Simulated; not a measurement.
# Ce3SnO, BLYP: a self-consistent calculation at fixed positions

Program: an electronic-structure code (development build), plane waves with its own PAW datasets. The cell is a known structure type with other elements put in, then strained and with its atoms displaced. It was generated, and needn't be a real material.

## Input

Lengths are in Å, energies in eV and positions fractional. Keys for the starting density, mixing and convergence are left out.

```yaml
crystal:
  lattice:
    - [5.150795, -0.094802, 0.009687]
    - [-0.094802, 5.129175, 0.052101]
    - [0.009687, 0.052101, 4.977157]
  atoms:
    - { symbol: Ce, position: [0.997501, 0.48431, 0.502492] }
    - { symbol: Ce, position: [0.5062, 0.994109, 0.515881] }
    - { symbol: Ce, position: [0.498426, 0.515548, 0.019533] }
    - { symbol: Sn, position: [0.997109, 0.993377, 0.962117] }
    - { symbol: O, position: [0.507782, 0.491353, 0.500662] }
kpoints:
  mp_grid: { grid: [4, 4, 4], shift: [0.5, 0.5, 0.0] }
magnetization:
  spin_polarized: false
scf:
  occupations: { method: fermi_dirac }
  lower_state_search: "off"
hamiltonian:
  pseudopotentials: { kind: paw }
  xc: blyp
basis:
  ecutwfc: 420
```

## Result

- Free energy: -26398.7496 eV per cell, -5279.7499 eV per atom (its zero depends on the PAW datasets)
- Energy extrapolated to zero smearing: -26398.4285 eV per cell
- Valence electrons: 56
- k-points at the start of the run: 32
- Spin: not polarised

Electrons near each atom are the smooth valence density's integral over a sphere (radii in Å: Ce 1.40, Sn 1.40, O 0.95). The spheres may overlap, only waves up to 11 Å⁻¹ are summed, and the values aren't ionic charges.

| Atom | Electrons |
|---|---|
| Ce 1 | 9.40 |
| Ce 2 | 9.40 |
| Ce 3 | 9.42 |
| Sn 4 | 12.30 |
| O 5 | 5.66 |

Long-wave Fourier components of the smooth valence density, as its integral over the cell times exp(-iG·r), in electrons:

| h k l | d, Å | Re | Im |
|---|---|---|---|
| 1 0 0 | 5.148 | -2.35 | 0.85 |
| 0 1 0 | 5.126 | -2.27 | 0.50 |
| 0 0 1 | 4.976 | -2.61 | 2.65 |
| 1 -1 0 | 3.701 | 8.41 | 0.92 |
| 0 1 1 | 3.608 | 8.17 | 5.06 |
| 1 0 1 | 3.586 | 8.07 | 1.98 |
| 1 0 -1 | 3.570 | 8.21 | -2.89 |
| 1 1 0 | 3.567 | 8.42 | -0.60 |
| 0 1 -1 | 3.534 | 8.21 | -1.82 |
| 1 -1 -1 | 2.987 | 17.0 | -0.82 |
| 1 -1 1 | 2.953 | 16.7 | 0.90 |
| 1 1 1 | 2.924 | 16.2 | 1.39 |
| 1 1 -1 | 2.876 | 16.0 | -0.31 |
| 2 0 0 | 2.574 | 21.2 | -0.23 |

This state isn't known to be the ground state.
